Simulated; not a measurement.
# Lu2Si2O7, r2SCAN with spin-orbit coupling: a self-consistent calculation at fixed positions

Program: an electronic-structure code (development build), plane waves with its own PAW datasets. The cell is strained, with displaced atoms. It was generated, and needn't be a real material.

## Input

Lengths are in Å, energies in eV and positions fractional. Keys for the starting density, mixing and convergence are left out.

```yaml
crystal:
  lattice:
    - [3.350493, 4.407365, -0.043342]
    - [3.236071, -4.319791, 0.033834]
    - [0.959817, 0.052932, -4.592236]
  atoms:
    - { symbol: Lu, position: [0.331615, 0.689191, 0.987073] }
    - { symbol: Lu, position: [0.684077, 0.293903, 0.021315] }
    - { symbol: Si, position: [0.236148, 0.195864, 0.644792] }
    - { symbol: Si, position: [0.765796, 0.771323, 0.430472] }
    - { symbol: O, position: [0.971427, 0.949886, 0.542635] }
    - { symbol: O, position: [0.394677, 0.388497, 0.2923] }
    - { symbol: O, position: [0.656327, 0.66287, 0.723037] }
    - { symbol: O, position: [0.394051, 0.095356, 0.808486] }
    - { symbol: O, position: [0.926852, 0.643789, 0.247947] }
    - { symbol: O, position: [0.646811, 0.943031, 0.208094] }
    - { symbol: O, position: [0.069378, 0.370951, 0.759225] }
kpoints:
  mp_grid: { grid: [4, 4, 4], shift: [0.5, 0.5, 0.0] }
magnetization:
  noncollinear: true
  spin_orbit: true
scf:
  occupations: { method: cold, width: 0.2777 }
hamiltonian:
  pseudopotentials: { kind: paw_fr }
  xc: r2scan
basis:
  ecutwfc: 500
```

## Result

- Free energy: -34708.4836 eV per cell, -3155.3167 eV per atom (its zero depends on the PAW datasets)
- Energy extrapolated to zero smearing: -34708.4836 eV per cell
- Valence electrons: 100
- k-points at the start of the run: 32
- Spin: spinor wavefunctions, with every site's spin moment under 0.01 μB

Electrons near each atom are the smooth valence density's integral over a sphere (radii in Å: Lu 1.40, Si 1.40, O 0.95). The spheres may overlap, only waves up to 11 Å⁻¹ are summed, and the values aren't ionic charges.

| Atom | Electrons |
|---|---|
| Lu 1 | 23.06 |
| Lu 2 | 23.37 |
| Si 3 | 7.28 |
| Si 4 | 9.87 |
| O 5 | 6.05 |
| O 6 | 5.84 |
| O 7 | 6.13 |
| O 8 | 6.12 |
| O 9 | 5.97 |
| O 10 | 5.97 |
| O 11 | 5.92 |

Long-wave Fourier components of the smooth valence density, as the integral over the cell of the density times exp(-iG·r), in electrons:

| h k l | d, Å | Re | Im |
|---|---|---|---|
| 1 0 0 | 5.239 | -18.2 | 4.42 |
| 0 1 0 | 5.129 | -12.1 | 1.48 |
| 0 0 1 | 4.590 | 34.0 | 0.92 |
| 1 -1 0 | 4.362 | -14.4 | 1.63 |
| 1 0 1 | 3.804 | -13.3 | 1.34 |
| 0 1 1 | 3.715 | -11.4 | -1.42 |
| 1 1 0 | 3.222 | 18.9 | 5.16 |
| 1 -1 1 | 3.190 | -37.1 | 5.26 |
| 0 1 -1 | 3.186 | -13.9 | -4.51 |
| 1 0 -1 | 3.183 | -29.2 | -2.28 |
| 1 -1 -1 | 3.135 | -30.3 | 0.95 |
| 1 1 1 | 2.936 | 42.9 | -5.45 |
| 2 -1 0 | 2.673 | 26.0 | -2.73 |
| 1 -2 0 | 2.629 | 24.2 | -7.56 |

This state isn't known to be the ground state.
